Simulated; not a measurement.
# CeIn5Co, PBE: a self-consistent calculation at fixed positions

Program: an electronic-structure code (development build), plane waves with its own PAW datasets. The cell is strained, with displaced atoms. It was generated, and needn't be a real material.

## Input

Lengths are in Å, energies in eV and positions fractional. Keys for the starting density, mixing and convergence are left out.

```yaml
crystal:
  lattice:
    - [4.543774, -0.023396, 0.10072]
    - [-0.023396, 4.618264, -0.028317]
    - [0.165058, -0.046405, 7.620797]
  atoms:
    - { symbol: Ce, position: [0.007427, 0.004909, 0.999307], spin: 0.0 }
    - { symbol: In, position: [0.997335, 0.496064, 0.310911], spin: 0.6 }
    - { symbol: In, position: [0.519271, 0.988353, 0.305834], spin: 0.6 }
    - { symbol: In, position: [0.005387, 0.491593, 0.689967], spin: 0.6 }
    - { symbol: In, position: [0.518839, 0.994487, 0.689279], spin: 0.6 }
    - { symbol: Co, position: [0.005704, 0.006491, 0.492023], spin: 5.0 }
    - { symbol: In, position: [0.49353, 0.505281, 0.004679], spin: 0.6 }
kpoints:
  mp_grid: { grid: [4, 4, 3], shift: [0.5, 0.0, 0.0] }
magnetization:
  spin_polarized: true
scf:
  occupations: { method: fermi_dirac }
  lower_state_search: "off"
hamiltonian:
  pseudopotentials: { kind: paw }
  xc: pbe
basis:
  ecutwfc: 420
```

## Result

- Free energy: -39692.7672 eV per cell, -5670.3953 eV per atom (its zero depends on the PAW datasets)
- Valence electrons: 94
- Spin: collinear
- Total spin moment of the cell: about -0.7 μB

Electrons near each atom are the smooth valence density's integral over a sphere (radii in Å: Ce 1.40, In 1.40, Co 1.39). The spheres may overlap, only waves up to 11 Å⁻¹ are summed, and the values aren't ionic charges. The spin moments are the program's own, from other spheres that don't overlap.

| Atom | Electrons | Spin moment, μB |
|---|---|---|
| Ce 1 | 9.41 | -0.63 |
| In 2 | 11.55 | 0.00 |
| In 3 | 11.56 | 0.00 |
| In 4 | 11.51 | 0.00 |
| In 5 | 11.53 | 0.00 |
| Co 6 | 16.63 | 0.03 |
| In 7 | 11.51 | -0.01 |

Long-wave Fourier components of the smooth valence density, as its integral over the cell times exp(-iG·r), in electrons:

| h k l | d, Å | Re | Im |
|---|---|---|---|
| 0 0 1 | 7.615 | -11.4 | -1.22 |
| 0 1 0 | 4.618 | 12.6 | -0.22 |
| 1 0 0 | 4.540 | 12.7 | 0.91 |
| 1 0 1 | 3.977 | -16.7 | -1.22 |
| 0 1 -1 | 3.970 | -17.2 | 1.11 |
| 0 1 1 | 3.928 | -16.0 | 0.09 |
| 1 0 -1 | 3.827 | -17.5 | -0.58 |
| 0 0 2 | 3.807 | 2.91 | 0.60 |
| 1 -1 0 | 3.254 | -5.77 | 4.15 |
| 1 1 0 | 3.222 | -6.00 | -0.76 |
| 1 -1 1 | 3.036 | 10.3 | -1.59 |
| 1 1 1 | 2.992 | 9.93 | -0.27 |
| 1 0 2 | 2.982 | 9.44 | -0.05 |
| 0 1 -2 | 2.955 | 9.34 | -1.91 |

This state isn't known to be the ground state. An open f shell has many self-consistent states, and a run often ends in a higher one.
